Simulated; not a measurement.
# NdMn3Cu, a composed functional: a self-consistent calculation at fixed positions

Program: an electronic-structure code (development build), plane waves with its own PAW datasets. The cell is a crystal's, with a point defect. It was generated, and needn't be a real material.

## Input

Lengths are in Å, energies in eV and positions fractional. Keys for the starting density, mixing and convergence are left out.

```yaml
crystal:
  lattice:
    - [0.032414, 3.932877, 0.006977]
    - [4.084325, 0.032414, -0.177607]
    - [2.274966, 1.974137, -4.972784]
  atoms:
    - { symbol: Nd, position: [0.12668, 0.114353, 0.739645] }
    - { symbol: Mn, position: [0.497451, 0.52095, 0.949302] }
    - { symbol: Mn, position: [0.857246, 0.363969, 0.243717] }
    - { symbol: Cu, position: [0.399703, 0.883806, 0.240373] }
    - { symbol: Mn, position: [0.784633, 0.757071, 0.483046] }
kpoints:
  mp_grid: { grid: [5, 5, 4], shift: [0.0, 0.0, 0.5] }
magnetization:
  spin_polarized: false
scf:
  occupations: { method: fermi_dirac }
  lower_state_search: "off"
hamiltonian:
  pseudopotentials: { kind: paw }
  xc: { exchange: { rpbe: 0.18, slater: 0.82 }, correlation: pbe }
basis:
  ecutwfc: 420
```

## Result

- Free energy: -25155.4766 eV per cell, -5031.0953 eV per atom (its zero depends on the PAW datasets)
- Energy extrapolated to zero smearing: -25155.1660 eV per cell
- Valence electrons: 78
- k-points at the start of the run: 50
- Spin: not polarised

Electrons near each atom are the smooth valence density's integral over a sphere (radii in Å: Nd 1.40, Mn 1.40, Cu 1.40). The spheres may overlap, only waves up to 11 Å⁻¹ are summed, and the values aren't ionic charges.

| Atom | Electrons |
|---|---|
| Nd 1 | 11.60 |
| Mn 2 | 14.77 |
| Mn 3 | 14.74 |
| Cu 4 | 18.90 |
| Mn 5 | 14.96 |

Long-wave Fourier components of the smooth valence density, as its integral over the cell times exp(-iG·r), in electrons:

| h k l | d, Å | Re | Im |
|---|---|---|---|
| 0 0 1 | 4.873 | 0.29 | -17.0 |
| 0 1 1 | 3.880 | -3.62 | -11.1 |
| 1 0 0 | 3.653 | -8.88 | 5.10 |
| 0 1 0 | 3.645 | -0.72 | 9.49 |
| 1 0 1 | 3.641 | -7.48 | -4.02 |
| 1 1 1 | 2.852 | 1.94 | 1.11 |
| 1 -1 0 | 2.806 | 1.57 | 0.30 |
| 0 1 2 | 2.656 | -17.8 | 5.20 |
| 1 1 2 | 2.526 | -3.31 | 32.0 |
| 1 0 -1 | 2.510 | -15.1 | -14.3 |
| 1 -1 -1 | 2.501 | -2.58 | -26.0 |
| 1 0 2 | 2.499 | -6.51 | 8.07 |
| 0 1 -1 | 2.438 | -14.2 | -4.19 |
| 0 0 2 | 2.437 | -10.6 | 4.31 |

This state isn't known to be the ground state.
